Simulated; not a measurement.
# F6KTl2Mo, HSE06: a self-consistent calculation at fixed positions

Program: an electronic-structure code (development build), plane waves with its own PAW datasets. The cell matches entry 1527541 of the Crystallography Open Database, at 1.011 times its volume per atom.

## Input

Lengths are in Å, energies in eV and positions fractional. Keys for the starting density, mixing and convergence are left out.

```yaml
crystal:
  lattice:
    - [0.0, 4.504924, 4.504924]
    - [4.504924, 0.0, 4.504924]
    - [4.504924, 4.504924, 0.0]
  atoms:
    - { symbol: F, position: [0.773, 0.227, 0.227] }
    - { symbol: F, position: [0.227, 0.773, 0.227] }
    - { symbol: F, position: [0.227, 0.773, 0.773] }
    - { symbol: F, position: [0.773, 0.227, 0.773] }
    - { symbol: F, position: [0.227, 0.227, 0.773] }
    - { symbol: F, position: [0.773, 0.773, 0.227] }
    - { symbol: K, position: [0.5, 0.5, 0.5] }
    - { symbol: Tl, position: [0.25, 0.25, 0.25] }
    - { symbol: Tl, position: [0.75, 0.75, 0.75] }
    - { symbol: Mo, position: [0.0, 0.0, 0.0] }
kpoints:
  mp_grid: { grid: [2, 2, 2], shift: [0, 0, 0] }
magnetization:
  spin_polarized: false
scf:
  occupations: { method: fermi_dirac, width: 0.073 }
hamiltonian:
  pseudopotentials: { kind: paw }
  xc: hse06
basis:
  ecutwfc: 420
```

## Result

The hybrid ran on the mesh above. Its free energy and density were then corrected to a 4×4×4 mesh, by adding the change that a PBE run showed between the two meshes.

- Free energy: -34243.6016 eV per cell, -3424.3602 eV per atom (its zero depends on the PAW datasets)
- Valence electrons: 91
- k-points at the start of the run: 3
- Spin: not polarised

Electrons near each atom are the smooth valence density's integral over a sphere (radii in Å: F 0.96, K 1.40, Tl 1.40, Mo 1.40). The spheres may overlap, only waves up to 11 Å⁻¹ are summed, and the values aren't ionic charges.

| Atom | Electrons |
|---|---|
| F 1 | 6.74 |
| F 2 | 6.74 |
| F 3 | 6.74 |
| F 4 | 6.74 |
| F 5 | 6.74 |
| F 6 | 6.74 |
| K 7 | 7.96 |
| Tl 8 | 11.06 |
| Tl 9 | 11.06 |
| Mo 10 | 12.81 |

Long-wave Fourier components of the smooth valence density, as its integral over the cell times exp(-iG·r), in electrons:

| h k l | d, Å | Re | Im |
|---|---|---|---|
| 0 0 1 | 5.202 | 9.54 | 0.00 |
| 0 1 0 | 5.202 | 9.54 | 0.00 |
| 1 0 0 | 5.202 | 9.54 | 0.00 |
| 1 1 1 | 5.202 | 9.54 | 0.00 |
| 0 1 1 | 4.505 | 11.5 | 0.00 |
| 1 0 1 | 4.505 | 11.5 | 0.00 |
| 1 1 0 | 4.505 | 11.5 | 0.00 |
| 0 1 -1 | 3.186 | 17.7 | 0.00 |
| 1 0 -1 | 3.186 | 17.7 | 0.00 |
| 1 1 2 | 3.186 | 17.7 | 0.00 |
| 1 2 1 | 3.186 | 17.7 | 0.00 |
| 1 -1 0 | 3.186 | 17.7 | 0.00 |
| 2 1 1 | 3.186 | 17.7 | 0.00 |
| 0 1 2 | 2.717 | 0.88 | 0.00 |

This state isn't known to be the ground state.
